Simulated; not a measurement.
# F6CdTi, PBE +U: a self-consistent calculation at fixed positions

Program: an electronic-structure code (development build), plane waves with its own PAW datasets. The cell is strained, with displaced atoms. It was generated, and needn't be a real material.

## Input

Lengths are in Å, energies in eV and positions fractional. Keys for the starting density, mixing and convergence are left out.

```yaml
crystal:
  lattice:
    - [5.373274, -0.145395, 0.084661]
    - [-2.812553, 4.669649, 0.061867]
    - [-2.653899, 1.71119, 4.80207]
  atoms:
    - { symbol: F, position: [0.381817, 0.954351, 0.20021], spin: 0.6 }
    - { symbol: F, position: [0.028321, 0.205598, 0.215343], spin: 0.6 }
    - { symbol: F, position: [0.78181, 0.616443, 0.214869], spin: 0.6 }
    - { symbol: F, position: [0.623248, 0.043562, 0.788035], spin: 0.6 }
    - { symbol: F, position: [0.960675, 0.776937, 0.790336], spin: 0.6 }
    - { symbol: F, position: [0.209449, 0.372597, 0.789271], spin: 0.6 }
    - { symbol: Cd, position: [0.998188, 0.993179, 0.995666], spin: 0.6 }
    - { symbol: Ti, position: [0.495381, 0.51105, 0.487527], spin: -1.11 }
kpoints:
  mp_grid: { grid: [4, 4, 4], shift: [0.5, 0.5, 0.0] }
magnetization:
  spin_polarized: true
scf:
  occupations: { method: cold, width: 0.0761 }
  lower_state_search: "off"
hamiltonian:
  pseudopotentials: { kind: paw }
  xc: pbe
  hubbard:
    projectors: all-electron-ortho-atomic
    sites: [{ species: Ti, l: d, u_eff: 4.97 }]
basis:
  ecutwfc: 420
```

## Result

- Free energy: -15597.5041 eV per cell, -1949.6880 eV per atom (its zero depends on the PAW datasets)
- Valence electrons: 74
- Spin: collinear
- Total spin moment of the cell: about 0.0 μB

Electrons near each atom are the smooth valence density's integral over a sphere (radii in Å: F 0.96, Cd 1.40, Ti 1.40). The spheres may overlap, only waves up to 11 Å⁻¹ are summed, and the values aren't ionic charges. The spin moments are the program's own, from other spheres that don't overlap.

| Atom | Electrons | Spin moment, μB |
|---|---|---|
| F 1 | 6.71 | 0.12 |
| F 2 | 6.68 | 0.10 |
| F 3 | 6.75 | 0.16 |
| F 4 | 6.70 | 0.15 |
| F 5 | 6.70 | 0.10 |
| F 6 | 6.77 | 0.17 |
| Cd 7 | 20.37 | 0.38 |
| Ti 8 | 9.91 | -1.03 |

Eigenvalues of the Hubbard occupation matrices (spin up; spin down):

- Ti 8 3d: 0.02 0.03 0.03 0.10 0.11; 0.04 0.05 0.10 0.35 0.99

Long-wave Fourier components of the smooth valence density, as the integral over the cell of the density times exp(-iG·r), in electrons:

| h k l | d, Å | Re | Im |
|---|---|---|---|
| 0 0 1 | 4.804 | 17.0 | -0.23 |
| 1 -1 -1 | 4.502 | 12.0 | -1.16 |
| 1 0 0 | 4.380 | 13.4 | 0.59 |
| 0 1 0 | 4.315 | 13.2 | 1.20 |
| 1 -1 0 | 3.975 | 24.1 | 0.43 |
| 0 1 1 | 3.954 | 25.2 | 1.15 |
| 1 0 -1 | 3.747 | 23.0 | -1.09 |
| 1 0 1 | 2.890 | 21.6 | 1.22 |
| 1 -1 -2 | 2.862 | 21.0 | -2.67 |
| 0 1 -1 | 2.772 | 20.8 | -0.44 |
| 1 -2 -1 | 2.723 | 5.08 | -0.02 |
| 2 -1 -1 | 2.683 | 3.12 | 0.14 |
| 1 1 0 | 2.596 | 5.03 | -0.08 |
| 0 1 2 | 2.493 | 1.88 | 0.00 |

This state isn't known to be the ground state.
